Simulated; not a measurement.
# As4Nb5Pd4, a composed functional +U: a self-consistent calculation at fixed positions

Program: an electronic-structure code (development build), plane waves with its own PAW datasets. The cell is strained, with displaced atoms. It was generated, and needn't be a real material.

## Input

Lengths are in Å, energies in eV and positions fractional. Keys for the starting density, mixing and convergence are left out.

```yaml
crystal:
  lattice:
    - [-0.055115, -0.012706, 3.872956]
    - [5.236332, -5.283054, 1.877986]
    - [5.253419, 5.245025, -2.030019]
  atoms:
    - { symbol: As, position: [0.263409, 0.830644, 0.316905] }
    - { symbol: As, position: [0.046825, 0.702274, 0.808712] }
    - { symbol: As, position: [0.783711, 0.184961, 0.688072] }
    - { symbol: As, position: [0.9455, 0.308359, 0.192771] }
    - { symbol: Nb, position: [0.370792, 0.934522, 0.704039] }
    - { symbol: Nb, position: [0.311955, 0.310678, 0.936409] }
    - { symbol: Nb, position: [0.631672, 0.066482, 0.302643] }
    - { symbol: Nb, position: [0.691464, 0.694477, 0.082154] }
    - { symbol: Pd, position: [0.106307, 0.307827, 0.500616] }
    - { symbol: Pd, position: [0.410594, 0.465502, 0.304956] }
    - { symbol: Pd, position: [0.886786, 0.709711, 0.458916] }
    - { symbol: Pd, position: [0.594491, 0.515969, 0.692755] }
    - { symbol: Nb, position: [0.979346, 0.004877, 0.988962] }
kpoints:
  mp_grid: { grid: [5, 3, 3], shift: [0.5, 0.5, 0.5] }
magnetization:
  spin_polarized: false
scf:
  occupations: { method: cold, width: 0.0511 }
  lower_state_search: "off"
hamiltonian:
  pseudopotentials: { kind: paw }
  xc: { exchange: { rpbe: 0.59, pbe: 0.41 }, correlation: lda }
  hubbard:
    projectors: all-electron-ortho-atomic
    sites: [{ species: Nb, l: d, u_eff: 1.87 }]
basis:
  ecutwfc: 420
```

## Result

- Free energy: -70702.9489 eV per cell, -5438.6884 eV per atom (its zero depends on the PAW datasets)
- Energy extrapolated to zero smearing: -70702.9492 eV per cell
- Valence electrons: 197
- k-points at the start of the run: 23
- Spin: not polarised

Electrons near each atom are the smooth valence density's integral over a sphere (radii in Å: As 1.40, Nb 1.40, Pd 1.40). The spheres may overlap, only waves up to 11 Å⁻¹ are summed, and the values aren't ionic charges.

| Atom | Electrons |
|---|---|
| As 1 | 14.69 |
| As 2 | 14.53 |
| As 3 | 14.59 |
| As 4 | 14.82 |
| Nb 5 | 11.35 |
| Nb 6 | 11.26 |
| Nb 7 | 11.36 |
| Nb 8 | 11.22 |
| Pd 9 | 17.68 |
| Pd 10 | 17.65 |
| Pd 11 | 17.64 |
| Pd 12 | 17.52 |
| Nb 13 | 11.51 |

Eigenvalues of the Hubbard occupation matrices (for one spin):

- Nb 5 4d: 0.33 0.41 0.41 0.49 0.58
- Nb 6 4d: 0.32 0.41 0.44 0.47 0.58
- Nb 7 4d: 0.36 0.42 0.44 0.47 0.54
- Nb 8 4d: 0.35 0.37 0.44 0.49 0.56
- Nb 13 4d: 0.30 0.32 0.51 0.52 0.55

Long-wave Fourier components of the smooth valence density, as its integral over the cell times exp(-iG·r), in electrons:

| h k l | d, Å | Re | Im |
|---|---|---|---|
| 0 1 0 | 7.453 | -15.4 | -1.95 |
| 0 0 1 | 7.398 | -20.2 | -4.40 |
| 0 1 -1 | 5.258 | 12.0 | -1.54 |
| 0 1 1 | 5.243 | 8.75 | 1.82 |
| 0 2 0 | 3.726 | -20.7 | 7.79 |
| 0 0 2 | 3.699 | -23.1 | 7.47 |
| 1 0 -1 | 3.667 | 7.86 | -0.96 |
| 1 1 -1 | 3.641 | 6.29 | -4.21 |
| 1 0 0 | 3.625 | 11.9 | 2.33 |
| 1 1 0 | 3.599 | 8.10 | -1.29 |
| 0 2 -1 | 3.332 | -13.4 | -6.02 |
| 0 2 1 | 3.324 | 24.1 | -0.83 |
| 0 1 -2 | 3.317 | 19.7 | -2.91 |
| 0 1 2 | 3.310 | -12.9 | 0.97 |

This state isn't known to be the ground state.
